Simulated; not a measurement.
# LiMnO2, r2SCAN: a self-consistent calculation at fixed positions

Program: an electronic-structure code (development build), plane waves with its own PAW datasets. The cell is a known structure type with other elements put in, at an estimated volume. It was generated, and needn't be a real material.

## Input

Lengths are in Å, energies in eV and positions fractional. Keys for the starting density, mixing and convergence are left out.

```yaml
crystal:
  lattice:
    - [1.38674716, 2.40191493, 0.0]
    - [-1.38674716, 2.40191493, 0.0]
    - [0.0, -1.60127363, 4.6933093]
  atoms:
    - { symbol: Li, position: [0.0, 0.0, 0.0] }
    - { symbol: Mn, position: [0.5, 0.5, 0.5] }
    - { symbol: O, position: [0.2375, 0.2375, 0.7125] }
    - { symbol: O, position: [0.7625, 0.7625, 0.2875] }
kpoints:
  mp_grid: { grid: [7, 7, 4], shift: [0.5, 0.5, 0.5] }
magnetization:
  spin_polarized: false
scf:
  occupations: { method: fermi_dirac }
  lower_state_search: "off"
hamiltonian:
  pseudopotentials: { kind: paw }
  xc: r2scan
basis:
  ecutwfc: 500
```

## Result

- Free energy: -5247.9560 eV per cell, -1311.9890 eV per atom (its zero depends on the PAW datasets)
- Energy extrapolated to zero smearing: -5247.8696 eV per cell
- Valence electrons: 30
- k-points at the start of the run: 56
- Spin: not polarised

Electrons near each atom are the smooth valence density's integral over a sphere (radii in Å: Li 1.40, Mn 1.40, O 0.95). The spheres may overlap, only waves up to 11 Å⁻¹ are summed, and the values aren't ionic charges.

| Atom | Electrons |
|---|---|
| Li 1 | 3.49 |
| Mn 2 | 16.36 |
| O 3 | 5.87 |
| O 4 | 5.87 |

Long-wave Fourier components of the smooth valence density, as the integral over the cell of the density times exp(-iG·r), in electrons:

| h k l | d, Å | Re | Im |
|---|---|---|---|
| 0 0 1 | 4.693 | -12.8 | 0.00 |
| 0 1 0 | 2.368 | -6.56 | 0.00 |
| 1 0 0 | 2.368 | -6.56 | 0.00 |
| 1 1 -1 | 2.368 | -6.56 | 0.00 |
| 0 0 2 | 2.347 | 3.72 | 0.00 |
| 0 1 -1 | 2.273 | 3.03 | 0.00 |
| 1 0 -1 | 2.273 | 3.03 | 0.00 |
| 1 1 0 | 2.273 | 3.03 | 0.00 |
| 0 1 1 | 1.984 | 14.7 | 0.00 |
| 1 0 1 | 1.984 | 14.7 | 0.00 |
| 1 1 -2 | 1.984 | 14.7 | 0.00 |
| 0 1 -2 | 1.827 | -3.39 | 0.00 |
| 1 0 -2 | 1.827 | -3.39 | 0.00 |
| 1 1 1 | 1.827 | -3.39 | 0.00 |

This state isn't known to be the ground state. Spin polarisation was switched off, and a magnetic state may lie much lower.
